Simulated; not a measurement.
# Co2O5CCa4, PBE: a self-consistent calculation at fixed positions

Program: an electronic-structure code (development build), plane waves with its own PAW datasets. The cell is a crystal's, with a point defect. It was generated, and needn't be a real material.

## Input

Lengths are in Å, energies in eV and positions fractional. Keys for the starting density, mixing and convergence are left out.

```yaml
crystal:
  lattice:
    - [4.893411, 4.286132, 0.004264]
    - [2.442962, -2.139097, 0.064752]
    - [-1.042148, -1.994337, -10.311842]
  atoms:
    - { symbol: Co, position: [0.615593, 0.610867, 0.498707] }
    - { symbol: Co, position: [0.097013, 0.66122, 0.497635] }
    - { symbol: O, position: [0.830795, 0.22207, 0.485617] }
    - { symbol: C, position: [0.33845, 0.186317, 0.499113] }
    - { symbol: O, position: [0.580722, 0.890821, 0.31535] }
    - { symbol: O, position: [0.058838, 0.88566, 0.308168] }
    - { symbol: Ca, position: [0.271873, 0.280306, 0.278547] }
    - { symbol: Ca, position: [0.779802, 0.319065, 0.267721] }
    - { symbol: Ca, position: [0.984815, 0.175227, 0.712762] }
    - { symbol: Ca, position: [0.447249, 0.224415, 0.707716] }
    - { symbol: O, position: [0.68821, 0.702644, 0.668995] }
    - { symbol: O, position: [0.181464, 0.723906, 0.650953] }
kpoints:
  mp_grid: { grid: [3, 6, 2], shift: [0.0, 0.5, 0.0] }
magnetization:
  spin_polarized: false
scf:
  occupations: { method: fermi_dirac }
  lower_state_search: "off"
hamiltonian:
  pseudopotentials: { kind: paw }
  xc: pbe
basis:
  ecutwfc: 420
```

## Result

- Free energy: -20608.8072 eV per cell, -1717.4006 eV per atom (its zero depends on the PAW datasets)
- Energy extrapolated to zero smearing: -20608.6508 eV per cell
- Valence electrons: 108
- k-points at the start of the run: 18
- Spin: not polarised

Electrons near each atom are the smooth valence density's integral over a sphere (radii in Å: Co 1.39, O 0.95, C 1.06, Ca 1.40). The spheres may overlap, only waves up to 11 Å⁻¹ are summed, and the values aren't ionic charges.

| Atom | Electrons |
|---|---|
| Co 1 | 17.28 |
| Co 2 | 17.56 |
| O 3 | 5.63 |
| C 4 | 3.50 |
| O 5 | 5.68 |
| O 6 | 5.72 |
| Ca 7 | 8.93 |
| Ca 8 | 8.92 |
| Ca 9 | 8.79 |
| Ca 10 | 8.87 |
| O 11 | 5.69 |
| O 12 | 5.91 |

Long-wave Fourier components of the smooth valence density, as its integral over the cell times exp(-iG·r), in electrons:

| h k l | d, Å | Re | Im |
|---|---|---|---|
| 0 0 1 | 10.325 | -60.9 | -2.36 |
| 1 0 0 | 6.311 | 3.30 | 2.12 |
| 1 0 -1 | 5.956 | -4.43 | -1.48 |
| 0 0 2 | 5.162 | -2.52 | -3.43 |
| 1 0 1 | 4.951 | 0.24 | -2.84 |
| 1 0 -2 | 4.471 | 2.44 | 2.59 |
| 1 0 2 | 3.646 | -0.70 | 3.04 |
| 0 0 3 | 3.442 | -0.98 | 5.25 |
| 1 0 -3 | 3.322 | -2.89 | -4.46 |
| 0 1 0 | 3.214 | -9.90 | 5.00 |
| 2 0 -1 | 3.207 | -0.46 | 12.8 |
| 2 0 0 | 3.155 | 1.21 | -24.0 |
| 0 1 1 | 3.121 | 10.3 | -16.2 |
| 1 1 0 | 3.042 | 4.00 | -1.75 |

This state isn't known to be the ground state.
